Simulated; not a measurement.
# Rh2La2In4, a composed functional: a self-consistent calculation at fixed positions

Program: an electronic-structure code (development build), plane waves with its own PAW datasets. The cell is strained, with displaced atoms. It was generated, and needn't be a real material.

## Input

Lengths are in Å, energies in eV and positions fractional. Keys for the starting density, mixing and convergence are left out.

```yaml
crystal:
  lattice:
    - [4.551521, -0.083914, -0.084386]
    - [2.371779, -5.147163, -0.044211]
    - [0.149699, -0.003129, -7.932785]
  atoms:
    - { symbol: Rh, position: [0.716491, 0.447552, 0.733559] }
    - { symbol: Rh, position: [0.172731, 0.605791, 0.257766] }
    - { symbol: La, position: [0.026253, 0.89742, 0.74479] }
    - { symbol: La, position: [0.958732, 0.138715, 0.285667] }
    - { symbol: In, position: [0.371564, 0.287479, 0.928671] }
    - { symbol: In, position: [0.65118, 0.692422, 0.441166] }
    - { symbol: In, position: [0.584946, 0.744861, 0.04883] }
    - { symbol: In, position: [0.299501, 0.308219, 0.559737] }
kpoints:
  mp_grid: { grid: [3, 2, 1], shift: [0, 0, 0] }
magnetization:
  spin_polarized: false
scf:
  occupations: { method: methfessel_paxton, width: 0.0113 }
hamiltonian:
  pseudopotentials: { kind: paw }
  xc:
    exchange: hjs_pbesol
    correlation: pbesol
    exx: { coeff: 0.225, omega: 0.262 }
basis:
  ecutwfc: 420
```

## Result

The hybrid ran on the mesh above. Its free energy and density were then corrected to a 5×4×3 mesh, by adding the change that a PBEsol run showed between the two meshes.

- Free energy: -47277.0159 eV per cell, -5909.6270 eV per atom (its zero depends on the PAW datasets)
- Valence electrons: 108
- k-points at the start of the run: 4
- Spin: not polarised

Electrons near each atom are the smooth valence density's integral over a sphere (radii in Å: Rh 1.40, La 1.40, In 1.40). The spheres may overlap, only waves up to 11 Å⁻¹ are summed, and the values aren't ionic charges.

| Atom | Electrons |
|---|---|
| Rh 1 | 16.45 |
| Rh 2 | 16.35 |
| La 3 | 8.23 |
| La 4 | 8.25 |
| In 5 | 11.56 |
| In 6 | 11.68 |
| In 7 | 11.51 |
| In 8 | 11.65 |

Long-wave Fourier components of the smooth valence density, as its integral over the cell times exp(-iG·r), in electrons:

| h k l | d, Å | Re | Im |
|---|---|---|---|
| 0 0 1 | 7.929 | -4.88 | 1.77 |
| 0 1 0 | 5.103 | -24.7 | 3.33 |
| 0 1 -1 | 4.291 | -12.9 | 3.70 |
| 0 1 1 | 4.290 | 22.7 | -0.16 |
| 1 1 0 | 4.212 | -2.72 | -1.37 |
| 1 0 0 | 4.097 | -7.88 | -1.56 |
| 0 0 2 | 3.964 | -9.80 | 2.63 |
| 1 1 1 | 3.774 | 7.94 | 5.37 |
| 1 0 1 | 3.691 | -18.0 | -9.05 |
| 1 1 -1 | 3.667 | -6.47 | -0.97 |
| 1 0 -1 | 3.591 | 4.41 | 6.32 |
| 0 1 -2 | 3.131 | 7.10 | -2.26 |
| 0 1 2 | 3.130 | 8.46 | -0.24 |
| 1 1 2 | 2.938 | -29.3 | -3.64 |

This state isn't known to be the ground state.
